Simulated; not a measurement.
# Cd4Ge2As3Co, r2SCAN: a self-consistent calculation at fixed positions

Program: an electronic-structure code (development build), plane waves with its own PAW datasets. The cell is a crystal's, with a point defect. It was generated, and needn't be a real material.

## Input

Lengths are in Å, energies in eV and positions fractional. Keys for the starting density, mixing and convergence are left out.

```yaml
crystal:
  lattice:
    - [-0.040942, -0.052608, 6.094166]
    - [6.118125, -3.286268, 3.03412]
    - [6.17528, 3.316661, -3.116534]
  atoms:
    - { symbol: Cd, position: [0.351008, 0.995118, 0.729514] }
    - { symbol: Cd, position: [0.595186, 0.019435, 0.268569] }
    - { symbol: Cd, position: [0.142748, 0.725376, 0.036153] }
    - { symbol: Cd, position: [0.833622, 0.317792, 0.999164] }
    - { symbol: Ge, position: [0.252532, 0.503062, 0.487471] }
    - { symbol: Ge, position: [0.702025, 0.56158, 0.506524] }
    - { symbol: As, position: [0.281418, 0.770286, 0.413237] }
    - { symbol: As, position: [0.652658, 0.238222, 0.561324] }
    - { symbol: As, position: [0.163234, 0.444968, 0.777703] }
    - { symbol: Co, position: [0.841398, 0.574762, 0.178079] }
kpoints:
  mp_grid: { grid: [4, 3, 3], shift: [0.0, 0.0, 0.5] }
magnetization:
  spin_polarized: false
scf:
  occupations: { method: gaussian, width: 0.0178 }
  lower_state_search: "off"
hamiltonian:
  pseudopotentials: { kind: paw }
  xc: r2scan
basis:
  ecutwfc: 500
```

## Result

- Free energy: -61395.3558 eV per cell, -6139.5356 eV per atom (its zero depends on the PAW datasets)
- Energy extrapolated to zero smearing: -61395.3553 eV per cell
- Valence electrons: 170
- k-points at the start of the run: 19
- Spin: not polarised

Electrons near each atom are the smooth valence density's integral over a sphere (radii in Å: Cd 1.40, Ge 1.40, As 1.40, Co 1.39). The spheres may overlap, only waves up to 11 Å⁻¹ are summed, and the values aren't ionic charges.

| Atom | Electrons |
|---|---|
| Cd 1 | 18.55 |
| Cd 2 | 18.54 |
| Cd 3 | 18.57 |
| Cd 4 | 18.62 |
| Ge 5 | 13.89 |
| Ge 6 | 13.55 |
| As 7 | 14.86 |
| As 8 | 14.25 |
| As 9 | 14.13 |
| Co 10 | 16.29 |

Long-wave Fourier components of the smooth valence density, as its integral over the cell times exp(-iG·r), in electrons:

| h k l | d, Å | Re | Im |
|---|---|---|---|
| 0 1 1 | 6.146 | 23.0 | 0.37 |
| 0 0 1 | 5.792 | -8.68 | -7.22 |
| 0 1 0 | 5.769 | -22.4 | 7.20 |
| 1 0 -1 | 5.489 | 9.11 | 8.61 |
| 1 1 0 | 5.430 | -2.73 | 0.45 |
| 1 1 -1 | 4.500 | -11.6 | -6.96 |
| 1 0 0 | 4.423 | -3.47 | -3.26 |
| 1 0 -2 | 3.654 | -3.22 | 14.8 |
| 1 2 0 | 3.608 | -4.08 | 1.86 |
| 1 -1 -1 | 3.601 | -11.4 | -15.3 |
| 1 1 1 | 3.579 | 5.69 | -6.05 |
| 0 1 2 | 3.481 | -42.0 | 8.27 |
| 0 2 1 | 3.466 | -40.3 | 15.8 |
| 1 -1 -2 | 3.421 | 21.7 | -5.04 |

This state isn't known to be the ground state.
